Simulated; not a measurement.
# S8CuFeCr4, PBE: a self-consistent calculation at fixed positions

Program: an electronic-structure code (development build), plane waves with its own PAW datasets. The cell is strained, with displaced atoms. It was generated, and needn't be a real material.

## Input

Lengths are in Å, energies in eV and positions fractional. Keys for the starting density, mixing and convergence are left out.

```yaml
crystal:
  lattice:
    - [-0.112441, 5.019267, 4.764248]
    - [4.952443, -0.105502, 4.757309]
    - [4.964007, 5.023892, -0.117066]
  atoms:
    - { symbol: S, position: [0.61489, 0.617084, 0.611121] }
    - { symbol: S, position: [0.150191, 0.611215, 0.629352] }
    - { symbol: S, position: [0.616297, 0.614578, 0.152244] }
    - { symbol: S, position: [0.608709, 0.148364, 0.631022] }
    - { symbol: S, position: [0.129561, 0.131455, 0.13018] }
    - { symbol: S, position: [0.613299, 0.134458, 0.120589] }
    - { symbol: S, position: [0.120625, 0.134131, 0.613672] }
    - { symbol: S, position: [0.13723, 0.604566, 0.130581] }
    - { symbol: Cu, position: [0.747498, 0.755648, 0.736151] }
    - { symbol: Fe, position: [0.999497, 0.001341, 0.993544] }
    - { symbol: Cr, position: [0.378427, 0.37586, 0.380122] }
    - { symbol: Cr, position: [0.875032, 0.383045, 0.36534] }
    - { symbol: Cr, position: [0.3763, 0.376941, 0.872352] }
    - { symbol: Cr, position: [0.375846, 0.87739, 0.37902] }
kpoints:
  mp_grid: { grid: [3, 3, 3], shift: [0.5, 0.0, 0.0] }
magnetization:
  spin_polarized: false
scf:
  occupations: { method: fermi_dirac }
  lower_state_search: "off"
hamiltonian:
  pseudopotentials: { kind: paw }
  xc: pbe
basis:
  ecutwfc: 420
```

## Result

- Free energy: -31837.7148 eV per cell, -2274.1225 eV per atom (its zero depends on the PAW datasets)
- Energy extrapolated to zero smearing: -31837.3608 eV per cell
- Valence electrons: 139
- k-points at the start of the run: 14
- Spin: not polarised

Electrons near each atom are the smooth valence density's integral over a sphere (radii in Å: S 1.32, Cu 1.40, Fe 1.40, Cr 1.40). The spheres may overlap, only waves up to 11 Å⁻¹ are summed, and the values aren't ionic charges.

| Atom | Electrons |
|---|---|
| S 1 | 5.47 |
| S 2 | 5.40 |
| S 3 | 5.40 |
| S 4 | 5.41 |
| S 5 | 5.42 |
| S 6 | 5.41 |
| S 7 | 5.42 |
| S 8 | 5.42 |
| Cu 9 | 18.69 |
| Fe 10 | 15.90 |
| Cr 11 | 13.41 |
| Cr 12 | 13.41 |
| Cr 13 | 13.53 |
| Cr 14 | 13.36 |

Long-wave Fourier components of the smooth valence density, as its integral over the cell times exp(-iG·r), in electrons:

| h k l | d, Å | Re | Im |
|---|---|---|---|
| 0 0 1 | 5.788 | -5.69 | -0.24 |
| 1 0 0 | 5.776 | -5.39 | -1.33 |
| 0 1 0 | 5.764 | -4.98 | -1.71 |
| 1 1 1 | 5.605 | -4.12 | 2.31 |
| 1 0 1 | 5.073 | -0.52 | -1.21 |
| 0 1 1 | 5.013 | -1.93 | -0.50 |
| 1 1 0 | 4.817 | -2.55 | 0.32 |
| 1 -1 0 | 3.602 | 28.3 | 0.77 |
| 0 1 -1 | 3.533 | 27.7 | -3.80 |
| 1 1 2 | 3.530 | 27.8 | 3.35 |
| 1 0 -1 | 3.518 | 27.8 | -0.42 |
| 2 1 1 | 3.454 | 27.8 | 1.97 |
| 1 2 1 | 3.430 | 27.7 | 1.33 |
| 1 -1 1 | 3.070 | 20.9 | 28.8 |

This state isn't known to be the ground state.
